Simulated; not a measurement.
# Pd5La, a composed functional: a self-consistent calculation at fixed positions

Program: an electronic-structure code (development build), plane waves with its own PAW datasets. The cell matches entry 1522597 of the Crystallography Open Database, at 1.028 times its volume per atom.

## Input

Lengths are in Å, energies in eV and positions fractional. Keys for the starting density, mixing and convergence are left out.

```yaml
crystal:
  lattice:
    - [5.34810389, 0.0, 0.0]
    - [-2.67405195, 4.63158915, 0.0]
    - [0.0, 0.0, 4.47121667]
  atoms:
    - { symbol: Pd, position: [0.3333, 0.6667, 0.0] }
    - { symbol: Pd, position: [0.6666, 0.3333, 0.0] }
    - { symbol: Pd, position: [0.5, 0.0, 0.5] }
    - { symbol: Pd, position: [0.5, 0.5, 0.5] }
    - { symbol: Pd, position: [0.0, 0.5, 0.5] }
    - { symbol: La, position: [0.0, 0.0, 0.0] }
kpoints:
  mp_grid: { grid: [4, 4, 4], shift: [0.0, 0.0, 0.0] }
magnetization:
  spin_polarized: false
scf:
  occupations: { method: fermi_dirac }
  lower_state_search: "off"
hamiltonian:
  pseudopotentials: { kind: paw }
  xc:
    exchange: { pbe: { weight: 1.0, kappa: 1.012, mu: 0.1964 } }
    correlation: pbesol
basis:
  ecutwfc: 420
```

## Result

- Free energy: -41077.2078 eV per cell, -6846.2013 eV per atom (its zero depends on the PAW datasets)
- Energy extrapolated to zero smearing: -41077.1447 eV per cell
- Valence electrons: 101
- k-points at the start of the run: 21
- Spin: not polarised

Electrons near each atom are the smooth valence density's integral over a sphere (radii in Å: Pd 1.40, La 1.40). The spheres may overlap, only waves up to 11 Å⁻¹ are summed, and the values aren't ionic charges.

| Atom | Electrons |
|---|---|
| Pd 1 | 17.38 |
| Pd 2 | 17.38 |
| Pd 3 | 17.39 |
| Pd 4 | 17.39 |
| Pd 5 | 17.39 |
| La 6 | 8.17 |

Long-wave Fourier components of the smooth valence density, as its integral over the cell times exp(-iG·r), in electrons:

| h k l | d, Å | Re | Im |
|---|---|---|---|
| 1 0 0 | 4.632 | -22.9 | 0.00 |
| 1 -1 0 | 4.632 | -22.9 | 0.00 |
| 0 1 0 | 4.632 | -22.9 | 0.00 |
| 0 0 1 | 4.471 | -7.95 | 0.00 |
| 1 0 1 | 3.217 | 4.45 | 0.00 |
| 1 0 -1 | 3.217 | 4.45 | 0.00 |
| 1 -1 1 | 3.217 | 4.45 | 0.00 |
| 1 -1 -1 | 3.217 | 4.45 | 0.00 |
| 0 1 1 | 3.217 | 4.46 | 0.00 |
| 0 1 -1 | 3.217 | 4.46 | 0.00 |
| 2 -1 0 | 2.674 | 13.6 | 0.01 |
| 1 1 0 | 2.674 | 13.6 | 0.01 |
| 1 -2 0 | 2.674 | 13.6 | 0.01 |
| 2 0 0 | 2.316 | 20.2 | -0.01 |

This state isn't known to be the ground state.
